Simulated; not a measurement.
# Cl2, RPBE: a self-consistent calculation at fixed positions

Program: an electronic-structure code (development build), plane waves with its own PAW datasets. The system is an isolated atom, molecule or cluster in a periodic box.

## Input

Lengths are in Å, energies in eV and positions fractional. Keys for the starting density, mixing and convergence are left out.

```yaml
crystal:
  lattice:
    - [11.090037, 0.0, 0.0]
    - [0.0, 11.252211, 0.0]
    - [0.0, 0.0, 11.053959]
  atoms:
    - { symbol: Cl, position: [0.68943, 0.836499, 0.552341] }
    - { symbol: Cl, position: [0.67139, 0.713189, 0.342882] }
kpoints:
  mp_grid: { grid: [1, 1, 1], shift: [0.0, 0.0, 0.0] }
magnetization:
  spin_polarized: false
scf:
  occupations: { method: fermi_dirac }
  lower_state_search: "off"
hamiltonian:
  pseudopotentials: { kind: paw }
  xc: rpbe
basis:
  ecutwfc: 420
```

## Result

- Free energy: -2165.0232 eV per cell, -1082.5116 eV per atom (its zero depends on the PAW datasets)
- Energy extrapolated to zero smearing: -2164.9547 eV per cell
- Valence electrons: 14
- k-points at the start of the run: 1
- Spin: not polarised

Electrons near each atom are the smooth valence density's integral over a sphere (radii in Å: Cl 1.28). The spheres may overlap, only waves up to 11 Å⁻¹ are summed, and the values aren't ionic charges.

| Atom | Electrons |
|---|---|
| Cl 1 | 5.83 |
| Cl 2 | 5.83 |

Long-wave Fourier components of the smooth valence density, as its integral over the cell times exp(-iG·r), in electrons:

| h k l | d, Å | Re | Im |
|---|---|---|---|
| 0 1 0 | 11.252 | 1.91 | 12.1 |
| 1 0 0 | 11.090 | -5.59 | 12.0 |
| 0 0 1 | 11.054 | -9.97 | -3.40 |
| 1 1 0 | 7.899 | -10.9 | -3.14 |
| 1 -1 0 | 7.899 | 9.82 | 6.62 |
| 0 1 1 | 7.886 | 1.10 | -6.31 |
| 0 1 -1 | 7.886 | -5.62 | -10.7 |
| 1 0 1 | 7.829 | 6.60 | -6.85 |
| 1 0 -1 | 7.829 | 1.12 | -10.3 |
| 1 1 1 | 6.426 | 4.48 | 3.14 |
| 1 1 -1 | 6.426 | 11.5 | -0.55 |
| 1 -1 1 | 6.426 | -6.76 | -8.92 |
| 1 -1 -1 | 6.426 | -6.39 | -1.73 |
| 0 2 0 | 5.626 | -7.71 | 2.49 |

This state isn't known to be the ground state.
